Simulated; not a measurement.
# Ga2PtLi, a composed functional: a self-consistent calculation at fixed positions

Program: an electronic-structure code (development build), plane waves with its own PAW datasets. The cell is a known structure type with other elements put in, at an estimated volume, with no exact symmetry. It was generated, and needn't be a real material.

## Input

Lengths are in Å, energies in eV and positions fractional. Keys for the starting density, mixing and convergence are left out.

```yaml
crystal:
  lattice:
    - [0.00200196, 3.12826574, 3.13146848]
    - [3.12522283, 0.00720666, 3.12626377]
    - [3.12818482, 3.12602202, 0.00424568]
  atoms:
    - { symbol: Ga, position: [0.219699, 0.273539, 0.263988] }
    - { symbol: Ga, position: [0.73739, 0.735136, 0.771529] }
    - { symbol: Pt, position: [0.538907, 0.540264, 0.438827] }
    - { symbol: Li, position: [0.044358, 0.978662, 0.031631] }
kpoints:
  mp_grid: { grid: [3, 3, 3], shift: [0, 0, 0] }
magnetization:
  spin_polarized: false
scf:
  occupations: { method: fermi_dirac }
hamiltonian:
  pseudopotentials: { kind: paw }
  xc:
    exchange: hjs_pbesol
    correlation: pbesol
    exx: { coeff: 0.242, omega: 0.163 }
basis:
  ecutwfc: 420
```

## Result

The hybrid ran on the mesh above. Its free energy and density were then corrected to a 5×5×5 mesh, by adding the change that a PBEsol run showed between the two meshes.

- Free energy: -20135.7617 eV per cell, -5033.9404 eV per atom (its zero depends on the PAW datasets)
- Valence electrons: 47
- k-points at the start of the run: 14
- Spin: not polarised

Electrons near each atom are the smooth valence density's integral over a sphere (radii in Å: Ga 1.40, Pt 1.40, Li 1.40). The spheres may overlap, only waves up to 11 Å⁻¹ are summed, and the values aren't ionic charges.

| Atom | Electrons |
|---|---|
| Ga 1 | 12.09 |
| Ga 2 | 12.11 |
| Pt 3 | 17.15 |
| Li 4 | 2.97 |

Long-wave Fourier components of the smooth valence density, as its integral over the cell times exp(-iG·r), in electrons:

| h k l | d, Å | Re | Im |
|---|---|---|---|
| 1 1 1 | 3.614 | -9.84 | 0.72 |
| 1 0 0 | 3.611 | -9.21 | 2.66 |
| 0 0 1 | 3.607 | -9.23 | -5.27 |
| 0 1 0 | 3.603 | -12.6 | 3.53 |
| 1 1 0 | 3.127 | -6.60 | -7.68 |
| 0 1 1 | 3.126 | -5.18 | 3.93 |
| 1 0 1 | 3.123 | -5.61 | 0.25 |
| 2 1 1 | 2.213 | 23.0 | -1.55 |
| 1 1 2 | 2.211 | 23.3 | -0.53 |
| 1 0 -1 | 2.211 | 22.0 | -0.85 |
| 1 2 1 | 2.210 | 23.2 | -3.43 |
| 1 -1 0 | 2.208 | 23.3 | 1.80 |
| 0 1 -1 | 2.207 | 22.1 | -2.66 |
| 2 2 1 | 1.887 | -4.75 | 2.48 |

This state isn't known to be the ground state.
